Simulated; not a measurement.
# Si4Bi4, a composed functional: a self-consistent calculation at fixed positions

Program: an electronic-structure code (development build), plane waves with its own PAW datasets. The cell is a known structure type with other elements put in, at an estimated volume, with no exact symmetry. It was generated, and needn't be a real material.

## Input

Lengths are in Å, energies in eV and positions fractional. Keys for the starting density, mixing and convergence are left out.

```yaml
crystal:
  lattice:
    - [8.29303819, -0.01728238, 0.06079817]
    - [-0.00838106, 3.94393104, 0.00697745]
    - [0.04389103, 0.01038708, 6.0068996]
  atoms:
    - { symbol: Si, position: [0.033992, 0.329397, 0.588409] }
    - { symbol: Si, position: [0.440621, 0.745856, 0.099478] }
    - { symbol: Si, position: [0.506695, 0.269537, 0.857567] }
    - { symbol: Si, position: [0.975862, 0.770948, 0.417028] }
    - { symbol: Bi, position: [0.186264, 0.25506, 0.081449] }
    - { symbol: Bi, position: [0.321437, 0.79377, 0.634305] }
    - { symbol: Bi, position: [0.694581, 0.295905, 0.357332] }
    - { symbol: Bi, position: [0.810393, 0.788492, 0.875792] }
kpoints:
  mp_grid: { grid: [2, 5, 3], shift: [0.0, 0.0, 0.0] }
magnetization:
  spin_polarized: false
scf:
  occupations: { method: tetrahedron }
  lower_state_search: "off"
hamiltonian:
  pseudopotentials: { kind: paw }
  xc: { exchange: { rpbe: 0.36, pbe: 0.64 }, correlation: vwn5 }
basis:
  ecutwfc: 420
```

## Result

- Free energy: -52604.6250 eV per cell, -6575.5781 eV per atom (its zero depends on the PAW datasets)
- Valence electrons: 76
- k-points at the start of the run: 16
- Spin: not polarised

Electrons near each atom are the smooth valence density's integral over a sphere (radii in Å: Si 1.40, Bi 1.40). The spheres may overlap, only waves up to 11 Å⁻¹ are summed, and the values aren't ionic charges.

| Atom | Electrons |
|---|---|
| Si 1 | 3.49 |
| Si 2 | 3.26 |
| Si 3 | 3.29 |
| Si 4 | 3.48 |
| Bi 5 | 12.82 |
| Bi 6 | 12.86 |
| Bi 7 | 12.77 |
| Bi 8 | 12.75 |

Long-wave Fourier components of the smooth valence density, as its integral over the cell times exp(-iG·r), in electrons:

| h k l | d, Å | Re | Im |
|---|---|---|---|
| 1 0 0 | 8.292 | -0.07 | -0.65 |
| 0 0 1 | 6.006 | 2.83 | 2.90 |
| 1 0 1 | 4.899 | 8.29 | -2.45 |
| 1 0 -1 | 4.831 | 1.65 | -1.64 |
| 2 0 0 | 4.146 | -21.7 | 2.14 |
| 0 1 0 | 3.944 | 0.96 | -0.01 |
| 1 -1 0 | 3.567 | 0.55 | -1.41 |
| 1 1 0 | 3.556 | -0.19 | -3.04 |
| 2 0 1 | 3.436 | -18.7 | -1.18 |
| 2 0 -1 | 3.389 | 13.2 | -1.60 |
| 0 1 1 | 3.302 | -18.2 | 2.89 |
| 0 1 -1 | 3.291 | 21.2 | -6.60 |
| 1 1 1 | 3.073 | -19.9 | 0.40 |
| 1 -1 1 | 3.071 | 19.3 | 5.55 |

This state isn't known to be the ground state.
